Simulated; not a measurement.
# Fe6N12C6, PBEsol: a self-consistent calculation at fixed positions

Program: an electronic-structure code (development build), plane waves with its own PAW datasets. The cell is a slab in vacuum. It was generated, and needn't be a real material.

## Input

Lengths are in Å, energies in eV and positions fractional. Keys for the starting density, mixing and convergence are left out.

```yaml
crystal:
  lattice:
    - [3.303129, 0.0, 0.0]
    - [1.616821, -9.733296, 0.0]
    - [0.0, 0.0, 24.33641221]
  atoms:
    - { symbol: Fe, position: [0.399206, 0.576943, 0.42871677] }
    - { symbol: Fe, position: [0.857668, 0.663942, 0.54105587] }
    - { symbol: Fe, position: [0.346259, 0.75361, 0.65072913] }
    - { symbol: Fe, position: [0.169171, 0.032607, 0.37098003] }
    - { symbol: Fe, position: [0.631377, 0.118183, 0.48557727] }
    - { symbol: Fe, position: [0.121567, 0.207309, 0.59828377] }
    - { symbol: "N", position: [0.867017, 0.66352, 0.37911583] }
    - { symbol: "N", position: [0.325449, 0.748672, 0.48959184] }
    - { symbol: "N", position: [0.799614, 0.833814, 0.60160225] }
    - { symbol: "N", position: [0.600938, 0.16441, 0.39540401] }
    - { symbol: "N", position: [0.081472, 0.259457, 0.50550709] }
    - { symbol: "N", position: [0.546886, 0.350732, 0.61987599] }
    - { symbol: "N", position: [0.738263, 0.890201, 0.34927088] }
    - { symbol: "N", position: [0.21024, 0.976902, 0.46011429] }
    - { symbol: "N", position: [0.699814, 0.068755, 0.57228352] }
    - { symbol: "N", position: [0.486552, 0.402417, 0.36815774] }
    - { symbol: "N", position: [0.95305, 0.494396, 0.48109575] }
    - { symbol: "N", position: [0.421303, 0.582709, 0.59245432] }
    - { symbol: C, position: [0.780169, 0.774451, 0.36387059] }
    - { symbol: C, position: [0.27443, 0.86186, 0.4743948] }
    - { symbol: C, position: [0.738206, 0.949863, 0.58582764] }
    - { symbol: C, position: [0.517642, 0.28871, 0.38343775] }
    - { symbol: C, position: [0.998945, 0.376686, 0.49260533] }
    - { symbol: C, position: [0.477659, 0.465281, 0.60485752] }
kpoints:
  mp_grid: { grid: [6, 2, 1], shift: [0.0, 0.5, 0.0] }
magnetization:
  spin_polarized: false
scf:
  occupations: { method: gaussian, width: 0.212 }
  lower_state_search: "off"
hamiltonian:
  pseudopotentials: { kind: paw }
  xc: pbesol
efield:
  axis: 3
  dipole_correction: true
basis:
  ecutwfc: 420
```

## Result

- Free energy: -32695.1628 eV per cell, -1362.2985 eV per atom (its zero depends on the PAW datasets)
- Energy extrapolated to zero smearing: -32694.6928 eV per cell
- Valence electrons: 180
- k-points at the start of the run: 6
- Spin: not polarised

Electrons near each atom are the smooth valence density's integral over a sphere (radii in Å: Fe 1.40, N 1.02, C 1.06). The spheres may overlap, only waves up to 11 Å⁻¹ are summed, and the values aren't ionic charges.

| Atom | Electrons |
|---|---|
| Fe 1 | 15.31 |
| Fe 2 | 15.42 |
| Fe 3 | 15.18 |
| Fe 4 | 15.28 |
| Fe 5 | 15.42 |
| Fe 6 | 15.24 |
| N 7 | 5.40 |
| N 8 | 5.42 |
| N 9 | 5.36 |
| N 10 | 5.24 |
| N 11 | 5.36 |
| N 12 | 5.35 |
| N 13 | 5.33 |
| N 14 | 5.39 |
| N 15 | 5.34 |
| N 16 | 5.27 |
| N 17 | 5.38 |
| N 18 | 5.38 |
| C 19 | 5.69 |
| C 20 | 5.68 |
| C 21 | 5.44 |
| C 22 | 5.38 |
| C 23 | 5.55 |
| C 24 | 5.59 |

Long-wave Fourier components of the smooth valence density, as the integral over the cell of the density times exp(-iG·r), in electrons:

| h k l | d, Å | Re | Im |
|---|---|---|---|
| 0 0 1 | 24.336 | -148 | -0.59 |
| 0 0 2 | 12.168 | 73.0 | 0.47 |
| 0 1 0 | 9.733 | 7.58 | 9.45 |
| 0 1 1 | 9.037 | -9.73 | -11.9 |
| 0 1 -1 | 9.037 | 1.30 | 2.58 |
| 0 0 3 | 8.112 | 1.75 | 0.71 |
| 0 1 2 | 7.601 | 2.09 | 3.39 |
| 0 1 -2 | 7.601 | -8.06 | -12.8 |
| 0 1 3 | 6.232 | 8.95 | 7.08 |
| 0 1 -3 | 6.232 | 6.61 | 10.3 |
| 0 0 4 | 6.084 | -38.8 | -2.25 |
| 0 1 4 | 5.159 | -12.4 | -9.87 |
| 0 1 -4 | 5.159 | 1.12 | 4.10 |
| 0 0 5 | 4.867 | 30.5 | 2.17 |

This state isn't known to be the ground state. Spin polarisation was switched off, and a magnetic state may lie much lower.
